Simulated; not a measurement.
# Fe2As4, r2SCAN: a self-consistent calculation at fixed positions

Program: an electronic-structure code (development build), plane waves with its own PAW datasets. The cell is strained, with displaced atoms. It was generated, and needn't be a real material.

## Input

Lengths are in Å, energies in eV and positions fractional. Keys for the starting density, mixing and convergence are left out.

```yaml
crystal:
  lattice:
    - [5.093962, 0.099953, -0.101976]
    - [0.112847, 6.235059, 0.018575]
    - [-0.055453, 0.008947, 2.778074]
  atoms:
    - { symbol: Fe, position: [0.000419, 0.031254, 0.02133] }
    - { symbol: Fe, position: [0.512176, 0.523971, 0.538816] }
    - { symbol: As, position: [0.156072, 0.370719, 0.046206] }
    - { symbol: As, position: [0.828907, 0.640624, 0.042101] }
    - { symbol: As, position: [0.691497, 0.164758, 0.560628] }
    - { symbol: As, position: [0.331485, 0.906321, 0.476431] }
kpoints:
  mp_grid: { grid: [4, 3, 6], shift: [0.0, 0.5, 0.5] }
magnetization:
  spin_polarized: false
scf:
  occupations: { method: fermi_dirac }
  lower_state_search: "off"
hamiltonian:
  pseudopotentials: { kind: paw }
  xc: r2scan
basis:
  ecutwfc: 500
```

## Result

- Free energy: -28429.7286 eV per cell, -4738.2881 eV per atom (its zero depends on the PAW datasets)
- Energy extrapolated to zero smearing: -28429.7188 eV per cell
- Valence electrons: 92
- k-points at the start of the run: 36
- Spin: not polarised

Electrons near each atom are the smooth valence density's integral over a sphere (radii in Å: Fe 1.40, As 1.40). The spheres may overlap, only waves up to 11 Å⁻¹ are summed, and the values aren't ionic charges.

| Atom | Electrons |
|---|---|
| Fe 1 | 16.66 |
| Fe 2 | 16.25 |
| As 3 | 14.41 |
| As 4 | 14.48 |
| As 5 | 14.56 |
| As 6 | 14.40 |

Long-wave Fourier components of the smooth valence density, as its integral over the cell times exp(-iG·r), in electrons:

| h k l | d, Å | Re | Im |
|---|---|---|---|
| 0 1 0 | 6.231 | 0.15 | -4.11 |
| 1 0 0 | 5.088 | 2.37 | 2.47 |
| 1 1 0 | 4.017 | 10.8 | -8.34 |
| 1 -1 0 | 3.870 | 11.0 | 0.71 |
| 0 2 0 | 3.116 | 18.5 | -7.37 |
| 0 0 1 | 2.776 | 0.30 | -1.90 |
| 1 2 0 | 2.703 | 29.5 | -9.11 |
| 1 -2 0 | 2.613 | -31.9 | -6.06 |
| 2 0 0 | 2.544 | 0.93 | -0.84 |
| 0 1 1 | 2.543 | -0.08 | -0.83 |
| 0 1 -1 | 2.529 | -5.82 | -0.86 |
| 1 0 -1 | 2.479 | 40.3 | 6.46 |
| 1 0 1 | 2.397 | 30.5 | -7.03 |
| 2 1 0 | 2.387 | -21.5 | 6.71 |

This state isn't known to be the ground state.
